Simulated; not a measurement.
# O4K2Sm2, PBE +U: a self-consistent calculation at fixed positions

Program: an electronic-structure code (development build), plane waves with its own PAW datasets. The cell is a known structure type with other elements put in, at an estimated volume. It was generated, and needn't be a real material.

## Input

Lengths are in Å, energies in eV and positions fractional. Keys for the starting density, mixing and convergence are left out.

```yaml
crystal:
  lattice:
    - [1.741397, 1.005399, 6.313276]
    - [-1.741397, 3.016188, 0.0]
    - [1.741397, 5.026977, -6.313276]
  atoms:
    - { symbol: O, position: [0.44, 0.22, 0.78] }
    - { symbol: O, position: [0.94, 0.22, 0.28] }
    - { symbol: O, position: [0.06, 0.78, 0.72] }
    - { symbol: O, position: [0.56, 0.78, 0.22] }
    - { symbol: K, position: [0.0, 0.0, 0.0] }
    - { symbol: K, position: [0.5, 0.0, 0.5] }
    - { symbol: Sm, position: [0.0, 0.5, 0.5], spin: 5.0 }
    - { symbol: Sm, position: [0.5, 0.5, 0.0], spin: 5.0 }
kpoints:
  mp_grid: { grid: [4, 6, 3], shift: [0.0, 0.0, 0.5] }
magnetization:
  spin_polarized: true
scf:
  occupations: { method: fermi_dirac }
hamiltonian:
  pseudopotentials: { kind: paw }
  xc: pbe
  hubbard:
    sites: [{ species: Sm, l: f, u_eff: 2.98 }]
    projectors: all-electron-ortho-atomic
basis:
  ecutwfc: 420
```

## Result

- Free energy: -21841.9142 eV per cell, -2730.2393 eV per atom (its zero depends on the PAW datasets)
- Energy extrapolated to zero smearing: -21841.9141 eV per cell
- Valence electrons: 74
- k-points at the start of the run: 38 (the crystal's symmetry wasn't imposed)
- Spin: collinear
- Total spin moment of the cell: about 10.0 μB

Electrons near each atom are the smooth valence density's integral over a sphere (radii in Å: O 0.95, K 1.40, Sm 1.40). The spheres may overlap, only waves up to 11 Å⁻¹ are summed, and the values aren't ionic charges. The spin moments are the program's own, from other spheres that don't overlap.

| Atom | Electrons | Spin moment, μB |
|---|---|---|
| O 1 | 5.71 | -0.05 |
| O 2 | 5.71 | -0.04 |
| O 3 | 5.71 | -0.04 |
| O 4 | 5.71 | -0.05 |
| K 5 | 7.87 | 0.00 |
| K 6 | 7.87 | 0.00 |
| Sm 7 | 14.03 | 4.85 |
| Sm 8 | 14.03 | 4.85 |

Long-wave Fourier components of the smooth valence density, as its integral over the cell times exp(-iG·r), in electrons:

| h k l | d, Å | Re | Im |
|---|---|---|---|
| 1 0 -1 | 6.313 | -24.4 | 0.00 |
| 2 0 -2 | 3.157 | 20.5 | 0.00 |
| 0 1 0 | 2.979 | -3.71 | 0.00 |
| 1 0 1 | 2.979 | -3.71 | 0.00 |
| 0 1 2 | 2.979 | -3.71 | 0.00 |
| 1 1 1 | 2.874 | 9.77 | 0.00 |
| 0 0 2 | 2.874 | 9.77 | 0.00 |
| 1 -1 -1 | 2.874 | 9.77 | 0.00 |
| 2 0 0 | 2.544 | 35.0 | 0.00 |
| 1 1 -1 | 2.544 | 35.0 | 0.00 |
| 1 -1 -3 | 2.544 | 35.0 | 0.00 |
| 2 1 0 | 2.360 | 6.49 | 0.00 |
| 2 -1 -2 | 2.360 | 6.49 | 0.00 |
| 1 0 -3 | 2.360 | 6.49 | 0.00 |

This state isn't known to be the ground state. An open f shell has many self-consistent states, and a run often ends in a higher one.
